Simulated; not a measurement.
# NiO3La, PBEsol +U: a self-consistent calculation at fixed positions

Program: an electronic-structure code (development build), plane waves with its own PAW datasets. The cell is a known structure type with other elements put in, at an estimated volume. It was generated, and needn't be a real material.

## Input

Lengths are in Å, energies in eV and positions fractional. Keys for the starting density, mixing and convergence are left out.

```yaml
crystal:
  lattice:
    - [3.9733428, 0.0, 0.0]
    - [0.0, 3.9733428, 0.0]
    - [0.0, 0.0, 3.9733428]
  atoms:
    - { symbol: Ni, position: [0.0, 0.0, 0.0], spin: 3.0 }
    - { symbol: O, position: [0.5, 0.0, 0.0] }
    - { symbol: O, position: [0.0, 0.5, 0.0] }
    - { symbol: O, position: [0.0, 0.0, 0.5] }
    - { symbol: La, position: [0.5, 0.5, 0.5] }
kpoints:
  mp_grid: { grid: [5, 5, 5], shift: [0.5, 0.5, 0.5] }
magnetization:
  spin_polarized: true
scf:
  occupations: { method: gaussian, width: 0.0501 }
hamiltonian:
  pseudopotentials: { kind: paw }
  xc: pbesol
  hubbard:
    projectors: all-electron-ortho-atomic
    sites: [{ species: Ni, l: d, u_eff: 5.14 }]
basis:
  ecutwfc: 420
```

## Result

- Free energy: -13649.6306 eV per cell, -2729.9261 eV per atom (its zero depends on the PAW datasets)
- Energy extrapolated to zero smearing: -13649.6285 eV per cell
- Valence electrons: 47
- k-points at the start of the run: 10
- Spin: collinear
- Total spin moment of the cell: about 1.0 μB

Electrons near each atom are the smooth valence density's integral over a sphere (radii in Å: Ni 1.38, O 0.95, La 1.40). The spheres may overlap, only waves up to 11 Å⁻¹ are summed, and the values aren't ionic charges. The spin moments are the program's own, from other spheres that don't overlap.

| Atom | Electrons | Spin moment, μB |
|---|---|---|
| Ni 1 | 18.07 | 1.29 |
| O 2 | 5.59 | -0.11 |
| O 3 | 5.59 | -0.11 |
| O 4 | 5.59 | -0.11 |
| La 5 | 8.01 | 0.01 |

Eigenvalues of the Hubbard occupation matrices (spin up; spin down):

- Ni 1 3d: 0.89 0.89 1.00 1.00 1.00; 0.23 0.23 0.99 0.99 0.99

Long-wave Fourier components of the smooth valence density, as its integral over the cell times exp(-iG·r), in electrons:

| h k l | d, Å | Re | Im |
|---|---|---|---|
| 0 0 1 | 3.973 | 14.2 | 0.00 |
| 0 1 0 | 3.973 | 14.2 | 0.00 |
| 1 0 0 | 3.973 | 14.2 | 0.00 |
| 0 1 1 | 2.810 | 12.2 | 0.00 |
| 0 1 -1 | 2.810 | 12.2 | 0.00 |
| 1 0 1 | 2.810 | 12.2 | 0.00 |
| 1 0 -1 | 2.810 | 12.2 | 0.00 |
| 1 1 0 | 2.810 | 12.2 | 0.00 |
| 1 -1 0 | 2.810 | 12.2 | 0.00 |
| 1 1 1 | 2.294 | -1.34 | 0.00 |
| 1 1 -1 | 2.294 | -1.34 | 0.00 |
| 1 -1 1 | 2.294 | -1.34 | 0.00 |
| 1 -1 -1 | 2.294 | -1.34 | 0.00 |
| 0 0 2 | 1.987 | 20.5 | 0.00 |

This state isn't known to be the ground state.
